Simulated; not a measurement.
# Be8B2, PBE: a self-consistent calculation at fixed positions

Program: an electronic-structure code (development build), plane waves with its own PAW datasets. The cell is disordered. It was generated, and needn't be a real material.

## Input

Lengths are in Å, energies in eV and positions fractional. Keys for the starting density, mixing and convergence are left out.

```yaml
crystal:
  lattice:
    - [4.850461, 0.627155, -0.528868]
    - [0.451646, 4.363376, 0.52813]
    - [-0.134307, 0.483727, 4.249872]
  atoms:
    - { symbol: Be, position: [0.797614, 0.046074, 0.525632] }
    - { symbol: Be, position: [0.275776, 0.498779, 0.189803] }
    - { symbol: Be, position: [0.869593, 0.491845, 0.290971] }
    - { symbol: Be, position: [0.134705, 0.064512, 0.25792] }
    - { symbol: B, position: [0.772224, 0.977631, 0.060461] }
    - { symbol: B, position: [0.529614, 0.715978, 0.930772] }
    - { symbol: Be, position: [0.898851, 0.36126, 0.803932] }
    - { symbol: Be, position: [0.528864, 0.741574, 0.453749] }
    - { symbol: Be, position: [0.169886, 0.665534, 0.658546] }
    - { symbol: Be, position: [0.335189, 0.176593, 0.677123] }
kpoints:
  mp_grid: { grid: [4, 4, 5], shift: [0.5, 0.0, 0.5] }
magnetization:
  spin_polarized: false
scf:
  occupations: { method: fermi_dirac }
  lower_state_search: "off"
hamiltonian:
  pseudopotentials: { kind: paw }
  xc: pbe
basis:
  ecutwfc: 420
```

## Result

- Free energy: -1049.5982 eV per cell, -104.9598 eV per atom (its zero depends on the PAW datasets)
- Energy extrapolated to zero smearing: -1049.5667 eV per cell
- Valence electrons: 22
- k-points at the start of the run: 40
- Spin: not polarised

Electrons near each atom are the smooth valence density's integral over a sphere (radii in Å: Be 1.31, B 1.15). The spheres may overlap, only waves up to 11 Å⁻¹ are summed, and the values aren't ionic charges.

| Atom | Electrons |
|---|---|
| Be 1 | 2.24 |
| Be 2 | 2.20 |
| Be 3 | 2.48 |
| Be 4 | 2.43 |
| B 5 | 2.71 |
| B 6 | 2.86 |
| Be 7 | 2.30 |
| Be 8 | 2.38 |
| Be 9 | 2.35 |
| Be 10 | 2.08 |

Long-wave Fourier components of the smooth valence density, as its integral over the cell times exp(-iG·r), in electrons:

| h k l | d, Å | Re | Im |
|---|---|---|---|
| 1 0 0 | 4.726 | -0.21 | 1.29 |
| 0 1 0 | 4.166 | 0.53 | 1.68 |
| 0 0 1 | 4.099 | 0.84 | -0.31 |
| 1 1 0 | 3.605 | -0.10 | -0.96 |
| 1 0 -1 | 3.417 | -1.17 | 2.25 |
| 0 1 1 | 3.400 | 0.12 | 0.51 |
| 1 0 1 | 2.852 | -0.40 | 0.45 |
| 1 1 1 | 2.834 | 0.47 | -0.06 |
| 1 -1 0 | 2.797 | 0.38 | 3.02 |
| 1 -1 -1 | 2.692 | 0.57 | 2.30 |
| 0 1 -1 | 2.602 | 0.48 | 1.06 |
| 1 1 -1 | 2.595 | -0.46 | 0.04 |
| 2 0 0 | 2.363 | -0.42 | 0.35 |
| 2 1 0 | 2.320 | -0.06 | 0.78 |

This state isn't known to be the ground state.
